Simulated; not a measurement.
# Ti2Co2Sn2Ga4Li4, PBE: a self-consistent calculation at fixed positions

Program: an electronic-structure code (development build), plane waves with its own PAW datasets. The cell is a stack of two films. It was generated, and needn't be a real material.

## Input

Lengths are in Å, energies in eV and positions fractional. Keys for the starting density, mixing and convergence are left out.

```yaml
crystal:
  lattice:
    - [4.365003, 0.007084, -0.053507]
    - [-2.176367, 3.762782, 0.0322]
    - [-0.179721, 0.021123, 14.608186]
  atoms:
    - { symbol: Ti, position: [0.687126, 0.287323, 0.201745] }
    - { symbol: Ti, position: [0.016492, 0.956427, 0.431633] }
    - { symbol: Co, position: [0.347111, 0.626186, 0.143026] }
    - { symbol: Co, position: [0.679906, 0.283204, 0.379071] }
    - { symbol: Sn, position: [0.672628, 0.291493, 0.030329] }
    - { symbol: Sn, position: [0.016665, 0.963073, 0.264119] }
    - { symbol: Ga, position: [0.160694, 0.456236, 0.524732] }
    - { symbol: Ga, position: [0.848277, 0.795302, 0.778107] }
    - { symbol: Ga, position: [0.833389, 0.778734, 0.584495] }
    - { symbol: Ga, position: [0.499455, 0.119497, 0.84264] }
    - { symbol: Li, position: [0.510651, 0.11805, 0.645527] }
    - { symbol: Li, position: [0.179927, 0.471156, 0.901578] }
    - { symbol: Li, position: [0.190548, 0.474368, 0.715037] }
    - { symbol: Li, position: [0.821907, 0.791955, 0.966182] }
kpoints:
  mp_grid: { grid: [5, 5, 2], shift: [0.5, 0.5, 0.0] }
magnetization:
  spin_polarized: false
scf:
  occupations: { method: fermi_dirac }
  lower_state_search: "off"
hamiltonian:
  pseudopotentials: { kind: paw }
  xc: pbe
basis:
  ecutwfc: 420
```

## Result

- Free energy: -43249.0114 eV per cell, -3089.2151 eV per atom (its zero depends on the PAW datasets)
- Energy extrapolated to zero smearing: -43248.8776 eV per cell
- Valence electrons: 150
- k-points at the start of the run: 26
- Spin: not polarised

Electrons near each atom are the smooth valence density's integral over a sphere (radii in Å: Ti 1.40, Co 1.39, Sn 1.40, Ga 1.40, Li 1.40). The spheres may overlap, only waves up to 11 Å⁻¹ are summed, and the values aren't ionic charges.

| Atom | Electrons |
|---|---|
| Ti 1 | 11.14 |
| Ti 2 | 11.15 |
| Co 3 | 16.36 |
| Co 4 | 16.47 |
| Sn 5 | 12.44 |
| Sn 6 | 12.51 |
| Ga 7 | 12.16 |
| Ga 8 | 12.03 |
| Ga 9 | 12.21 |
| Ga 10 | 12.07 |
| Li 11 | 2.74 |
| Li 12 | 2.85 |
| Li 13 | 2.79 |
| Li 14 | 3.15 |

Long-wave Fourier components of the smooth valence density, as its integral over the cell times exp(-iG·r), in electrons:

| h k l | d, Å | Re | Im |
|---|---|---|---|
| 0 0 1 | 14.605 | -8.24 | -17.8 |
| 0 0 2 | 7.302 | -3.83 | 0.91 |
| 0 0 3 | 4.868 | -23.2 | -5.43 |
| 1 0 0 | 3.781 | 3.12 | 22.4 |
| 1 -1 0 | 3.771 | -2.21 | -14.2 |
| 0 1 0 | 3.766 | 0.77 | -6.86 |
| 1 0 -1 | 3.679 | -24.6 | -3.40 |
| 1 -1 -1 | 3.671 | -17.2 | -10.8 |
| 0 0 4 | 3.651 | -5.75 | -9.07 |
| 0 1 1 | 3.650 | -19.3 | 2.63 |
| 0 1 -1 | 3.644 | 10.9 | -8.86 |
| 1 0 1 | 3.643 | -27.1 | 0.16 |
| 1 -1 1 | 3.631 | -13.6 | 11.5 |
| 1 0 -2 | 3.385 | 15.6 | -6.24 |

This state isn't known to be the ground state.
